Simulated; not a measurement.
# PtRb2Cl6, a composed functional: a self-consistent calculation at fixed positions

Program: an electronic-structure code (development build), plane waves with its own PAW datasets. The cell is strained, with displaced atoms. It was generated, and needn't be a real material.

## Input

Lengths are in Å, energies in eV and positions fractional. Keys for the starting density, mixing and convergence are left out.

```yaml
crystal:
  lattice:
    - [-0.046649, 5.013931, 4.994319]
    - [4.99697, -0.076395, 5.024065]
    - [4.930339, 4.977046, -0.009764]
  atoms:
    - { symbol: Pt, position: [0.009412, 0.006394, 0.982035] }
    - { symbol: Rb, position: [0.242764, 0.244638, 0.23772] }
    - { symbol: Rb, position: [0.746235, 0.746524, 0.762501] }
    - { symbol: Cl, position: [0.768627, 0.229191, 0.230113] }
    - { symbol: Cl, position: [0.226957, 0.758526, 0.242209] }
    - { symbol: Cl, position: [0.229597, 0.752605, 0.773104] }
    - { symbol: Cl, position: [0.759353, 0.232191, 0.770286] }
    - { symbol: Cl, position: [0.23169, 0.235983, 0.759172] }
    - { symbol: Cl, position: [0.764611, 0.773449, 0.225596] }
kpoints:
  mp_grid: { grid: [2, 2, 2], shift: [0, 0, 0] }
magnetization:
  spin_polarized: false
scf:
  occupations: { method: fermi_dirac }
hamiltonian:
  pseudopotentials: { kind: paw }
  xc:
    exchange: pbe
    correlation: pbe
    exx: { coeff: 0.144, omega: 0.157 }
basis:
  ecutwfc: 420
```

## Result

The hybrid ran on the mesh above. Its free energy and density were then corrected to a 3×3×3 mesh, by adding the change that a PBE run showed between the two meshes.

- Free energy: -25552.3406 eV per cell, -2839.1490 eV per atom (its zero depends on the PAW datasets)
- Valence electrons: 78
- k-points at the start of the run: 8
- Spin: not polarised

Electrons near each atom are the smooth valence density's integral over a sphere (radii in Å: Pt 1.40, Rb 1.40, Cl 1.28). The spheres may overlap, only waves up to 11 Å⁻¹ are summed, and the values aren't ionic charges.

| Atom | Electrons |
|---|---|
| Pt 1 | 17.11 |
| Rb 2 | 7.44 |
| Rb 3 | 7.44 |
| Cl 4 | 6.23 |
| Cl 5 | 6.20 |
| Cl 6 | 6.25 |
| Cl 7 | 6.24 |
| Cl 8 | 6.28 |
| Cl 9 | 6.21 |

Long-wave Fourier components of the smooth valence density, as its integral over the cell times exp(-iG·r), in electrons:

| h k l | d, Å | Re | Im |
|---|---|---|---|
| 0 1 0 | 5.853 | 18.7 | -0.54 |
| 1 0 0 | 5.807 | 19.3 | -0.80 |
| 0 0 1 | 5.750 | 20.1 | 1.67 |
| 1 1 1 | 5.736 | 17.6 | 0.27 |
| 1 0 1 | 5.033 | 12.8 | 0.91 |
| 1 1 0 | 5.014 | 12.7 | -0.60 |
| 0 1 1 | 4.986 | 12.8 | 0.29 |
| 1 -1 0 | 3.583 | 13.9 | 0.51 |
| 0 1 -1 | 3.566 | 13.7 | -0.96 |
| 1 2 1 | 3.542 | 13.8 | 0.15 |
| 2 1 1 | 3.538 | 13.8 | -0.10 |
| 1 0 -1 | 3.529 | 13.7 | -0.88 |
| 1 1 2 | 3.503 | 13.5 | 2.48 |
| 1 -1 1 | 3.058 | 10.9 | 1.13 |

This state isn't known to be the ground state.
